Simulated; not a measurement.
# O6WSr2Rh, PBE: a self-consistent calculation at fixed positions

Program: an electronic-structure code (development build), plane waves with its own PAW datasets. The cell is a known structure type with other elements put in, then strained and with its atoms displaced. It was generated, and needn't be a real material.

## Input

Lengths are in Å, energies in eV and positions fractional. Keys for the starting density, mixing and convergence are left out.

```yaml
crystal:
  lattice:
    - [0.114693, 3.92861, 3.958134]
    - [3.987986, 0.086674, 3.986153]
    - [3.960631, 3.929274, 0.114029]
  atoms:
    - { symbol: O, position: [0.74161, 0.271439, 0.24837] }
    - { symbol: O, position: [0.228721, 0.751416, 0.249838] }
    - { symbol: O, position: [0.244649, 0.780764, 0.746072] }
    - { symbol: O, position: [0.741073, 0.218987, 0.779821] }
    - { symbol: O, position: [0.256992, 0.264497, 0.720069] }
    - { symbol: O, position: [0.725938, 0.765363, 0.255258] }
    - { symbol: W, position: [0.96462, 0.012159, 0.001218] }
    - { symbol: Sr, position: [0.23901, 0.27763, 0.248605] }
    - { symbol: Sr, position: [0.707695, 0.766037, 0.76722] }
    - { symbol: Rh, position: [0.472551, 0.522616, 0.490142] }
kpoints:
  mp_grid: { grid: [4, 4, 4], shift: [0.0, 0.5, 0.0] }
magnetization:
  spin_polarized: false
scf:
  occupations: { method: fermi_dirac }
  lower_state_search: "off"
hamiltonian:
  pseudopotentials: { kind: paw }
  xc: pbe
basis:
  ecutwfc: 420
```

## Result

- Free energy: -27285.4469 eV per cell, -2728.5447 eV per atom (its zero depends on the PAW datasets)
- Energy extrapolated to zero smearing: -27285.3656 eV per cell
- Valence electrons: 87
- k-points at the start of the run: 32
- Spin: not polarised

Electrons near each atom are the smooth valence density's integral over a sphere (radii in Å: O 0.95, W 1.40, Sr 1.40, Rh 1.40). The spheres may overlap, only waves up to 11 Å⁻¹ are summed, and the values aren't ionic charges.

| Atom | Electrons |
|---|---|
| O 1 | 5.78 |
| O 2 | 5.81 |
| O 3 | 5.80 |
| O 4 | 5.90 |
| O 5 | 5.78 |
| O 6 | 5.83 |
| W 7 | 13.75 |
| Sr 8 | 8.08 |
| Sr 9 | 8.09 |
| Rh 10 | 17.31 |

Long-wave Fourier components of the smooth valence density, as its integral over the cell times exp(-iG·r), in electrons:

| h k l | d, Å | Re | Im |
|---|---|---|---|
| 1 1 1 | 4.631 | -1.58 | 0.04 |
| 0 1 0 | 4.496 | -2.42 | 1.28 |
| 0 0 1 | 4.455 | -2.91 | -1.14 |
| 1 0 0 | 4.454 | -5.54 | -0.43 |
| 0 1 1 | 3.914 | 20.0 | 1.82 |
| 1 1 0 | 3.913 | 19.6 | 2.42 |
| 1 0 1 | 3.884 | 19.5 | 5.37 |
| 1 2 1 | 2.818 | 16.7 | 2.98 |
| 1 1 2 | 2.788 | 16.2 | 3.51 |
| 2 1 1 | 2.787 | 15.6 | 3.25 |
| 1 -1 0 | 2.728 | 14.9 | 6.87 |
| 0 1 -1 | 2.727 | 16.0 | -4.77 |
| 1 0 -1 | 2.719 | 15.4 | 5.87 |
| 1 2 2 | 2.402 | -2.80 | 0.48 |

This state isn't known to be the ground state.
